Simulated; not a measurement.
# Si2Ag2Sr, PBE with spin-orbit coupling: a self-consistent calculation at fixed positions

Program: an electronic-structure code (development build), plane waves with its own PAW datasets. The cell is a known structure type with other elements put in, then strained and with its atoms displaced. It was generated, and needn't be a real material.

## Input

Lengths are in Å, energies in eV and positions fractional. Keys for the starting density, mixing and convergence are left out.

```yaml
crystal:
  lattice:
    - [-0.038445, 4.16388, -0.055117]
    - [4.331784, -0.038445, -0.054064]
    - [2.212578, 2.12991, -5.390903]
  atoms:
    - { symbol: Si, position: [0.390904, 0.384123, 0.218227] }
    - { symbol: Si, position: [0.613533, 0.614504, 0.778767] }
    - { symbol: Ag, position: [0.748739, 0.250728, 0.505848] }
    - { symbol: Ag, position: [0.262979, 0.743, 0.507603] }
    - { symbol: Sr, position: [0.006622, 0.00204, 0.997928] }
kpoints:
  mp_grid: { grid: [5, 5, 4], shift: [0.0, 0.5, 0.5] }
magnetization:
  noncollinear: true
  spin_orbit: true
scf:
  occupations: { method: fermi_dirac }
hamiltonian:
  pseudopotentials: { kind: paw_fr }
  xc: pbe
basis:
  ecutwfc: 420
```

## Result

- Free energy: -20003.5894 eV per cell, -4000.7179 eV per atom (its zero depends on the PAW datasets)
- Energy extrapolated to zero smearing: -20003.5606 eV per cell
- Valence electrons: 56
- k-points at the start of the run: 50
- Spin: spinor wavefunctions, with every site's spin moment under 0.01 μB

Electrons near each atom are the smooth valence density's integral over a sphere (radii in Å: Si 1.40, Ag 1.40, Sr 1.40). The spheres may overlap, only waves up to 11 Å⁻¹ are summed, and the values aren't ionic charges.

| Atom | Electrons |
|---|---|
| Si 1 | 3.42 |
| Si 2 | 3.49 |
| Ag 3 | 18.24 |
| Ag 4 | 18.25 |
| Sr 5 | 8.13 |

Long-wave Fourier components of the smooth valence density, as its integral over the cell times exp(-iG·r), in electrons:

| h k l | d, Å | Re | Im |
|---|---|---|---|
| 0 0 1 | 5.334 | -24.4 | 1.50 |
| 0 1 1 | 4.048 | 3.59 | -0.06 |
| 0 1 0 | 3.978 | 2.46 | -0.11 |
| 1 0 1 | 3.912 | 4.55 | -0.28 |
| 1 0 0 | 3.844 | 1.79 | -0.16 |
| 1 -1 0 | 3.029 | -18.4 | 1.26 |
| 1 1 1 | 2.973 | -18.4 | 1.31 |
| 0 1 2 | 2.783 | 4.61 | 0.09 |
| 1 0 2 | 2.739 | 3.51 | 0.10 |
| 0 1 -1 | 2.715 | 5.48 | -0.06 |
| 1 0 -1 | 2.669 | 5.49 | -0.22 |
| 0 0 2 | 2.667 | 25.5 | -1.86 |
| 1 1 2 | 2.638 | 26.8 | -2.41 |
| 1 -1 1 | 2.636 | 26.6 | -2.30 |

This state isn't known to be the ground state.
